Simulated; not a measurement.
# Mg2Pb2Li4, r2SCAN: a self-consistent calculation at fixed positions

Program: an electronic-structure code (development build), plane waves with its own PAW datasets. The cell is a known structure type with other elements put in, at an estimated volume, with no exact symmetry. It was generated, and needn't be a real material.

## Input

Lengths are in Å, energies in eV and positions fractional. Keys for the starting density, mixing and convergence are left out.

```yaml
crystal:
  lattice:
    - [-3.40073403, 0.0059963, 3.41013857]
    - [3.3907151, -0.00664582, 3.40011964]
    - [-0.01264212, 6.8025603, -0.00064852]
  atoms:
    - { symbol: Mg, position: [0.980858, 0.9749, 0.997236] }
    - { symbol: Mg, position: [0.475231, 0.477501, 0.471657] }
    - { symbol: Pb, position: [0.964159, 0.988972, 0.479753] }
    - { symbol: Pb, position: [0.461043, 0.51772, 0.031039] }
    - { symbol: Li, position: [0.923542, 0.553841, 0.230454] }
    - { symbol: Li, position: [0.508993, 0.878847, 0.714872] }
    - { symbol: Li, position: [0.034173, 0.582395, 0.697127] }
    - { symbol: Li, position: [0.531123, 0.999205, 0.246955] }
kpoints:
  mp_grid: { grid: [4, 4, 3], shift: [0.0, 0.0, 0.5] }
magnetization:
  spin_polarized: false
scf:
  occupations: { method: gaussian, width: 0.1572 }
  lower_state_search: "off"
hamiltonian:
  pseudopotentials: { kind: paw }
  xc: r2scan
basis:
  ecutwfc: 500
```

## Result

- Free energy: -28516.0432 eV per cell, -3564.5054 eV per atom (its zero depends on the PAW datasets)
- Energy extrapolated to zero smearing: -28516.0267 eV per cell
- Valence electrons: 60
- k-points at the start of the run: 26
- Spin: not polarised

Electrons near each atom are the smooth valence density's integral over a sphere (radii in Å: Mg 1.40, Pb 1.40, Li 1.40). The spheres may overlap, only waves up to 11 Å⁻¹ are summed, and the values aren't ionic charges.

| Atom | Electrons |
|---|---|
| Mg 1 | 8.78 |
| Mg 2 | 8.86 |
| Pb 3 | 12.20 |
| Pb 4 | 12.17 |
| Li 5 | 2.89 |
| Li 6 | 2.75 |
| Li 7 | 2.82 |
| Li 8 | 2.86 |

Long-wave Fourier components of the smooth valence density, as the integral over the cell of the density times exp(-iG·r), in electrons:

| h k l | d, Å | Re | Im |
|---|---|---|---|
| 0 0 1 | 6.803 | -1.05 | -5.58 |
| 1 0 0 | 4.816 | -0.19 | 0.70 |
| 0 1 0 | 4.802 | -0.21 | 5.72 |
| 1 0 1 | 3.935 | -1.62 | 0.24 |
| 0 1 -1 | 3.928 | -1.66 | 0.39 |
| 1 0 -1 | 3.926 | -4.28 | -4.21 |
| 0 1 1 | 3.918 | -4.95 | 3.87 |
| 1 1 0 | 3.405 | 24.0 | 8.00 |
| 0 0 2 | 3.401 | 23.1 | -0.88 |
| 1 -1 0 | 3.396 | 24.7 | 3.88 |
| 1 1 -1 | 3.045 | -0.11 | 1.05 |
| 1 1 1 | 3.045 | 1.68 | -3.92 |
| 1 -1 1 | 3.043 | -0.79 | -2.55 |
| 1 -1 -1 | 3.034 | 1.38 | 4.06 |

This state isn't known to be the ground state.
